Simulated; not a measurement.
# Ga4Te8Al2, r2SCAN: a self-consistent calculation at fixed positions

Program: an electronic-structure code (development build), plane waves with its own PAW datasets. The cell is a known structure type with other elements put in, at an estimated volume. It was generated, and needn't be a real material.

## Input

Lengths are in Å, energies in eV and positions fractional. Keys for the starting density, mixing and convergence are left out.

```yaml
crystal:
  lattice:
    - [3.266098, 5.631353, 0.0]
    - [3.266098, -5.631353, 0.0]
    - [0.0, 0.0, -11.275306]
  atoms:
    - { symbol: Ga, position: [0.2411, 0.7565, 0.0] }
    - { symbol: Ga, position: [0.7589, 0.2435, 0.0] }
    - { symbol: Ga, position: [0.7565, 0.2411, 0.5] }
    - { symbol: Ga, position: [0.2435, 0.7589, 0.5] }
    - { symbol: Te, position: [0.5, 0.0, 0.6739] }
    - { symbol: Te, position: [0.0, 0.5, 0.8261] }
    - { symbol: Te, position: [0.5, 0.0, 0.3261] }
    - { symbol: Te, position: [0.0, 0.5, 0.1739] }
    - { symbol: Te, position: [0.6637, 0.8171, 0.0] }
    - { symbol: Te, position: [0.3363, 0.1829, 0.0] }
    - { symbol: Te, position: [0.8171, 0.6637, 0.5] }
    - { symbol: Te, position: [0.1829, 0.3363, 0.5] }
    - { symbol: Al, position: [0.5, 0.5, 0.75] }
    - { symbol: Al, position: [0.5, 0.5, 0.25] }
kpoints:
  mp_grid: { grid: [3, 3, 2], shift: [0.0, 0.0, 0.0] }
magnetization:
  spin_polarized: false
scf:
  occupations: { method: fermi_dirac }
  lower_state_search: "off"
hamiltonian:
  pseudopotentials: { kind: paw }
  xc: r2scan
basis:
  ecutwfc: 500
```

## Result

- Free energy: -72202.2481 eV per cell, -5157.3034 eV per atom (its zero depends on the PAW datasets)
- Energy extrapolated to zero smearing: -72202.1510 eV per cell
- Valence electrons: 186
- k-points at the start of the run: 8
- Spin: not polarised

Electrons near each atom are the smooth valence density's integral over a sphere (radii in Å: Ga 1.40, Te 1.40, Al 1.40). The spheres may overlap, only waves up to 11 Å⁻¹ are summed, and the values aren't ionic charges.

| Atom | Electrons |
|---|---|
| Ga 1 | 12.24 |
| Ga 2 | 12.24 |
| Ga 3 | 12.24 |
| Ga 4 | 12.24 |
| Te 5 | 14.21 |
| Te 6 | 14.21 |
| Te 7 | 14.21 |
| Te 8 | 14.21 |
| Te 9 | 14.20 |
| Te 10 | 14.20 |
| Te 11 | 14.20 |
| Te 12 | 14.20 |
| Al 13 | 1.46 |
| Al 14 | 1.46 |

Long-wave Fourier components of the smooth valence density, as its integral over the cell times exp(-iG·r), in electrons:

| h k l | d, Å | Re | Im |
|---|---|---|---|
| 0 1 0 | 5.651 | -4.14 | 0.00 |
| 1 0 0 | 5.651 | -4.14 | 0.00 |
| 0 0 2 | 5.638 | 65.0 | 0.00 |
| 1 -1 0 | 5.631 | -65.1 | 0.00 |
| 0 1 1 | 5.052 | -0.23 | 0.00 |
| 0 1 -1 | 5.052 | -0.23 | 0.00 |
| 1 0 1 | 5.052 | 0.23 | 0.00 |
| 1 0 -1 | 5.052 | 0.23 | 0.00 |
| 0 1 2 | 3.991 | 1.49 | 0.00 |
| 0 1 -2 | 3.991 | 1.49 | 0.00 |
| 1 0 2 | 3.991 | 1.49 | 0.00 |
| 1 0 -2 | 3.991 | 1.49 | 0.00 |
| 1 -1 2 | 3.984 | 9.75 | 0.00 |
| 1 -1 -2 | 3.984 | 9.75 | 0.00 |

This state isn't known to be the ground state.
